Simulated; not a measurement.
# Ni12W3, r2SCAN: a self-consistent calculation at fixed positions

Program: an electronic-structure code (development build), plane waves with its own PAW datasets. The cell is a slab in vacuum. It was generated, and needn't be a real material.

## Input

Lengths are in Å, energies in eV and positions fractional. Keys for the starting density, mixing and convergence are left out.

```yaml
crystal:
  lattice:
    - [4.584209, 0.0, 0.0]
    - [1.578998, -3.225644, 0.0]
    - [0.0, 0.0, 28.23827966]
  atoms:
    - { symbol: Ni, position: [0.787848, 0.369962, 0.30100984] }
    - { symbol: Ni, position: [0.703432, 0.054506, 0.4416089] }
    - { symbol: Ni, position: [0.697057, 0.735089, 0.58370998] }
    - { symbol: Ni, position: [0.370312, 0.078265, 0.32436037] }
    - { symbol: Ni, position: [0.320215, 0.768321, 0.4770693] }
    - { symbol: Ni, position: [0.294455, 0.433763, 0.61474792] }
    - { symbol: Ni, position: [0.14526, 0.311769, 0.42068221] }
    - { symbol: Ni, position: [0.054541, 0.002959, 0.5595933] }
    - { symbol: Ni, position: [0.062649, 0.66217, 0.69899016] }
    - { symbol: Ni, position: [0.529467, 0.547025, 0.38206065] }
    - { symbol: Ni, position: [0.520763, 0.229866, 0.53562509] }
    - { symbol: Ni, position: [0.485558, 0.911233, 0.67616433] }
    - { symbol: W, position: [0.007162, 0.804051, 0.36010042] }
    - { symbol: W, position: [0.95559, 0.461799, 0.50424192] }
    - { symbol: W, position: [0.863379, 0.142265, 0.64342256] }
kpoints:
  mp_grid: { grid: [5, 6, 1], shift: [0.0, 0.5, 0.0] }
magnetization:
  spin_polarized: false
scf:
  occupations: { method: fermi_dirac }
  lower_state_search: "off"
hamiltonian:
  pseudopotentials: { kind: paw }
  xc: r2scan
efield:
  axis: 3
  dipole_correction: true
basis:
  ecutwfc: 500
```

## Result

- Free energy: -101327.3815 eV per cell, -6755.1588 eV per atom (its zero depends on the PAW datasets)
- Energy extrapolated to zero smearing: -101327.1393 eV per cell
- Valence electrons: 258
- k-points at the start of the run: 15
- Spin: not polarised

Electrons near each atom are the smooth valence density's integral over a sphere (radii in Å: Ni 1.38, W 1.40). The spheres may overlap, only waves up to 11 Å⁻¹ are summed, and the values aren't ionic charges.

| Atom | Electrons |
|---|---|
| Ni 1 | 17.49 |
| Ni 2 | 17.86 |
| Ni 3 | 18.29 |
| Ni 4 | 17.75 |
| Ni 5 | 18.02 |
| Ni 6 | 18.00 |
| Ni 7 | 18.10 |
| Ni 8 | 18.42 |
| Ni 9 | 17.69 |
| Ni 10 | 18.11 |
| Ni 11 | 18.22 |
| Ni 12 | 17.76 |
| W 13 | 12.51 |
| W 14 | 12.71 |
| W 15 | 12.60 |

Long-wave Fourier components of the smooth valence density, as the integral over the cell of the density times exp(-iG·r), in electrons:

| h k l | d, Å | Re | Im |
|---|---|---|---|
| 0 0 1 | 28.238 | -185 | 2.29 |
| 0 0 2 | 14.119 | 39.7 | -3.79 |
| 0 0 3 | 9.413 | 47.3 | 4.48 |
| 0 0 4 | 7.060 | -31.3 | -4.77 |
| 0 0 5 | 5.648 | -16.5 | 4.71 |
| 0 0 6 | 4.706 | 16.5 | -3.73 |
| 1 0 0 | 4.117 | -9.50 | -5.93 |
| 1 0 1 | 4.074 | 17.0 | 14.1 |
| 1 0 -1 | 4.074 | 1.13 | -2.34 |
| 0 0 7 | 4.034 | 25.1 | 1.45 |
| 1 0 2 | 3.953 | -4.86 | -10.4 |
| 1 0 -2 | 3.953 | -4.59 | 2.28 |
| 1 0 3 | 3.772 | -19.2 | -2.15 |
| 1 0 -3 | 3.772 | 9.87 | 1.39 |

This state isn't known to be the ground state. Spin polarisation was switched off, and a magnetic state may lie much lower.
